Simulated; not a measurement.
# OsClCu3Pt3, r2SCANh: a self-consistent calculation at fixed positions

Program: an electronic-structure code (development build), plane waves with its own PAW datasets. The cell is a known structure type with other elements put in, then strained and with its atoms displaced. It was generated, and needn't be a real material.

## Input

Lengths are in Å, energies in eV and positions fractional. Keys for the starting density, mixing and convergence are left out.

```yaml
crystal:
  lattice:
    - [3.463406, 1.901385, 3.192104]
    - [-3.494256, 1.949233, 3.195527]
    - [0.026013, -3.933946, 3.24488]
  atoms:
    - { symbol: Os, position: [0.244602, 0.249771, 0.246436] }
    - { symbol: Cl, position: [0.576706, 0.571081, 0.570031] }
    - { symbol: Cu, position: [0.775962, 0.205028, 0.775184] }
    - { symbol: Cu, position: [0.764167, 0.771176, 0.19454] }
    - { symbol: Cu, position: [0.205669, 0.769552, 0.760275] }
    - { symbol: Pt, position: [0.974037, 0.470481, 0.968722] }
    - { symbol: Pt, position: [0.972063, 0.975599, 0.459803] }
    - { symbol: Pt, position: [0.460621, 0.96536, 0.976004] }
kpoints:
  mp_grid: { grid: [2, 2, 2], shift: [0, 0, 0] }
magnetization:
  spin_polarized: false
scf:
  occupations: { method: fermi_dirac, width: 0.0305 }
hamiltonian:
  pseudopotentials: { kind: paw }
  xc: r2scanh
basis:
  ecutwfc: 500
```

## Result

The hybrid ran on the mesh above. Its free energy and density were then corrected to a 4×4×4 mesh, by adding the change that an r2SCAN run showed between the two meshes.

- Free energy: -69963.6081 eV per cell, -8745.4510 eV per atom (its zero depends on the PAW datasets)
- Valence electrons: 134
- k-points at the start of the run: 8
- Spin: not polarised

Electrons near each atom are the smooth valence density's integral over a sphere (radii in Å: Os 1.40, Cl 1.28, Cu 1.40, Pt 1.40). The spheres may overlap, only waves up to 11 Å⁻¹ are summed, and the values aren't ionic charges.

| Atom | Electrons |
|---|---|
| Os 1 | 15.44 |
| Cl 2 | 6.37 |
| Cu 3 | 19.81 |
| Cu 4 | 19.87 |
| Cu 5 | 19.93 |
| Pt 6 | 17.82 |
| Pt 7 | 17.74 |
| Pt 8 | 17.76 |

Long-wave Fourier components of the smooth valence density, as its integral over the cell times exp(-iG·r), in electrons:

| h k l | d, Å | Re | Im |
|---|---|---|---|
| 0 1 0 | 5.086 | 19.0 | 9.71 |
| 0 0 1 | 5.044 | 20.1 | 8.77 |
| 1 0 0 | 5.037 | 19.6 | 8.51 |
| 1 0 1 | 3.775 | -3.84 | 2.44 |
| 0 1 1 | 3.760 | -4.07 | -0.69 |
| 1 1 0 | 3.689 | -3.47 | -2.10 |
| 1 -1 0 | 3.479 | -10.7 | 1.67 |
| 0 1 -1 | 3.426 | -10.1 | 1.58 |
| 1 0 -1 | 3.385 | -10.9 | 0.59 |
| 1 1 1 | 3.211 | -33.3 | 39.3 |
| 1 -1 1 | 2.879 | -31.0 | -52.1 |
| 1 -1 -1 | 2.849 | -31.5 | 53.1 |
| 1 1 -1 | 2.789 | -33.0 | -51.5 |
| 0 2 0 | 2.543 | -17.6 | 7.20 |

This state isn't known to be the ground state.
